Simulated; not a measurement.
# Re6Yb2, PBE with spin-orbit coupling: a self-consistent calculation at fixed positions

Program: an electronic-structure code (development build), plane waves with its own PAW datasets. The cell is a known structure type with other elements put in, at an estimated volume. It was generated, and needn't be a real material.

## Input

Lengths are in Å, energies in eV and positions fractional. Keys for the starting density, mixing and convergence are left out.

```yaml
crystal:
  lattice:
    - [4.05384487, 4.05384487, 0.0]
    - [4.05384487, -4.05384487, 0.0]
    - [0.0, 0.0, 4.05384487]
  atoms:
    - { symbol: Re, position: [0.25, 0.75, 0.5], spin: 2, spin_axis: [0.70711, 0.70711, 0.0] }
    - { symbol: Re, position: [0.75, 0.25, 0.5], spin: 2, spin_axis: [0.70711, 0.70711, 0.0] }
    - { symbol: Re, position: [0.25, 0.25, 0.5], spin: 2, spin_axis: [0.70711, 0.70711, 0.0] }
    - { symbol: Re, position: [0.75, 0.75, 0.5], spin: 2, spin_axis: [0.70711, 0.70711, 0.0] }
    - { symbol: Re, position: [0.0, 0.5, 0.0], spin: 2, spin_axis: [0.70711, 0.70711, 0.0] }
    - { symbol: Re, position: [0.5, 0.0, 0.0], spin: 2, spin_axis: [0.70711, 0.70711, 0.0] }
    - { symbol: Yb, position: [0.0, 0.0, 0.0], spin: 1, spin_axis: [0.70711, 0.70711, 0.0] }
    - { symbol: Yb, position: [0.5, 0.5, 0.0], spin: 1, spin_axis: [0.70711, 0.70711, 0.0] }
kpoints:
  mp_grid: { grid: [3, 3, 5], shift: [0.0, 0.0, 0.5] }
magnetization:
  noncollinear: true
  spin_orbit: true
scf:
  occupations: { method: methfessel_paxton, width: 0.0223 }
hamiltonian:
  pseudopotentials: { kind: paw_fr }
  xc: pbe
basis:
  ecutwfc: 420
```

## Result

- Free energy: -92986.4163 eV per cell, -11623.3020 eV per atom (its zero depends on the PAW datasets)
- Energy extrapolated to zero smearing: -92986.4163 eV per cell
- Valence electrons: 138
- k-points at the start of the run: 12
- Spin: spinor wavefunctions
- Total spin moment of the cell: about (0.4, 0.4, 0.0) μB

Electrons near each atom are the smooth valence density's integral over a sphere (radii in Å: Re 1.40, Yb 1.40). The spheres may overlap, only waves up to 11 Å⁻¹ are summed, and the values aren't ionic charges. The spin moments are the program's own, under a smooth weight round each atom that overlaps its neighbours', so an atom can show some of a neighbour's spin and they needn't add up to the total.

| Atom | Electrons | Spin moment (x, y, z), μB |
|---|---|---|
| Re 1 | 13.68 | 0.06, 0.03, 0.00 |
| Re 2 | 13.68 | 0.06, 0.03, 0.00 |
| Re 3 | 13.68 | 0.03, 0.06, 0.00 |
| Re 4 | 13.68 | 0.03, 0.06, 0.00 |
| Re 5 | 13.68 | 0.02, 0.02, 0.00 |
| Re 6 | 13.68 | 0.02, 0.02, 0.00 |
| Yb 7 | 22.62 | 0.03, 0.03, 0.00 |
| Yb 8 | 22.62 | 0.03, 0.03, 0.00 |

Long-wave Fourier components of the smooth valence density, as its integral over the cell times exp(-iG·r), in electrons:

| h k l | d, Å | Re | Im |
|---|---|---|---|
| 0 0 1 | 4.054 | 17.0 | 0.00 |
| 1 1 0 | 4.054 | 17.0 | 0.00 |
| 1 -1 0 | 4.054 | 17.0 | 0.00 |
| 0 2 0 | 2.866 | 16.3 | 0.00 |
| 1 1 1 | 2.866 | 16.2 | 0.00 |
| 1 1 -1 | 2.866 | 16.2 | 0.00 |
| 1 -1 1 | 2.866 | 16.2 | 0.00 |
| 1 -1 -1 | 2.866 | 16.2 | 0.00 |
| 2 0 0 | 2.866 | 16.3 | 0.00 |
| 0 2 1 | 2.341 | 62.8 | 0.00 |
| 0 2 -1 | 2.341 | 62.8 | 0.00 |
| 2 0 1 | 2.341 | 62.8 | 0.00 |
| 2 0 -1 | 2.341 | 62.8 | 0.00 |
| 0 0 2 | 2.027 | 51.5 | 0.00 |

This state isn't known to be the ground state.
